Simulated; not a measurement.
# In2Ce4Ge4, PBE: a self-consistent calculation at fixed positions

Program: an electronic-structure code (development build), plane waves with its own PAW datasets. The cell matches entry 1536963 of the Crystallography Open Database, at 1.027 times its volume per atom.

## Input

Lengths are in Å, energies in eV and positions fractional. Keys for the starting density, mixing and convergence are left out.

```yaml
crystal:
  lattice:
    - [7.629693, 0.0, 0.0]
    - [0.0, 7.629693, 0.0]
    - [0.0, 0.0, 4.419633]
  atoms:
    - { symbol: In, position: [0.0, 0.0, 0.0] }
    - { symbol: In, position: [0.5, 0.5, 0.0] }
    - { symbol: Ce, position: [0.17965, 0.67965, 0.5] }
    - { symbol: Ce, position: [0.32035, 0.17965, 0.5] }
    - { symbol: Ce, position: [0.82035, 0.32035, 0.5] }
    - { symbol: Ce, position: [0.67965, 0.82035, 0.5] }
    - { symbol: Ge, position: [0.38192, 0.88192, 0.0] }
    - { symbol: Ge, position: [0.11808, 0.38192, 0.0] }
    - { symbol: Ge, position: [0.61808, 0.11808, 0.0] }
    - { symbol: Ge, position: [0.88192, 0.61808, 0.0] }
kpoints:
  mp_grid: { grid: [3, 3, 4], shift: [0.5, 0.5, 0.0] }
magnetization:
  spin_polarized: false
scf:
  occupations: { method: fermi_dirac }
  lower_state_search: "off"
hamiltonian:
  pseudopotentials: { kind: paw }
  xc: pbe
basis:
  ecutwfc: 420
```

## Result

- Free energy: -54684.7201 eV per cell, -5468.4720 eV per atom (its zero depends on the PAW datasets)
- Energy extrapolated to zero smearing: -54684.2477 eV per cell
- Valence electrons: 130
- k-points at the start of the run: 9
- Spin: not polarised

Electrons near each atom are the smooth valence density's integral over a sphere (radii in Å: In 1.40, Ce 1.40, Ge 1.40). The spheres may overlap, only waves up to 11 Å⁻¹ are summed, and the values aren't ionic charges.

| Atom | Electrons |
|---|---|
| In 1 | 11.46 |
| In 2 | 11.46 |
| Ce 3 | 9.33 |
| Ce 4 | 9.33 |
| Ce 5 | 9.33 |
| Ce 6 | 9.33 |
| Ge 7 | 13.00 |
| Ge 8 | 13.00 |
| Ge 9 | 13.00 |
| Ge 10 | 13.00 |

Long-wave Fourier components of the smooth valence density, as its integral over the cell times exp(-iG·r), in electrons:

| h k l | d, Å | Re | Im |
|---|---|---|---|
| 1 1 0 | 5.395 | -11.6 | 0.00 |
| 1 -1 0 | 5.395 | -11.6 | 0.00 |
| 0 0 1 | 4.420 | 36.3 | 0.00 |
| 0 2 0 | 3.815 | 5.78 | 0.00 |
| 2 0 0 | 3.815 | 5.78 | 0.00 |
| 1 1 1 | 3.419 | -1.70 | 0.00 |
| 1 1 -1 | 3.419 | -1.70 | 0.00 |
| 1 -1 1 | 3.419 | -1.70 | 0.00 |
| 1 -1 -1 | 3.419 | -1.70 | 0.00 |
| 1 2 0 | 3.412 | 12.6 | 0.00 |
| 1 -2 0 | 3.412 | -12.6 | 0.00 |
| 2 1 0 | 3.412 | -12.6 | 0.00 |
| 2 -1 0 | 3.412 | 12.6 | 0.00 |
| 0 2 1 | 2.888 | 28.5 | 0.00 |

This state isn't known to be the ground state.
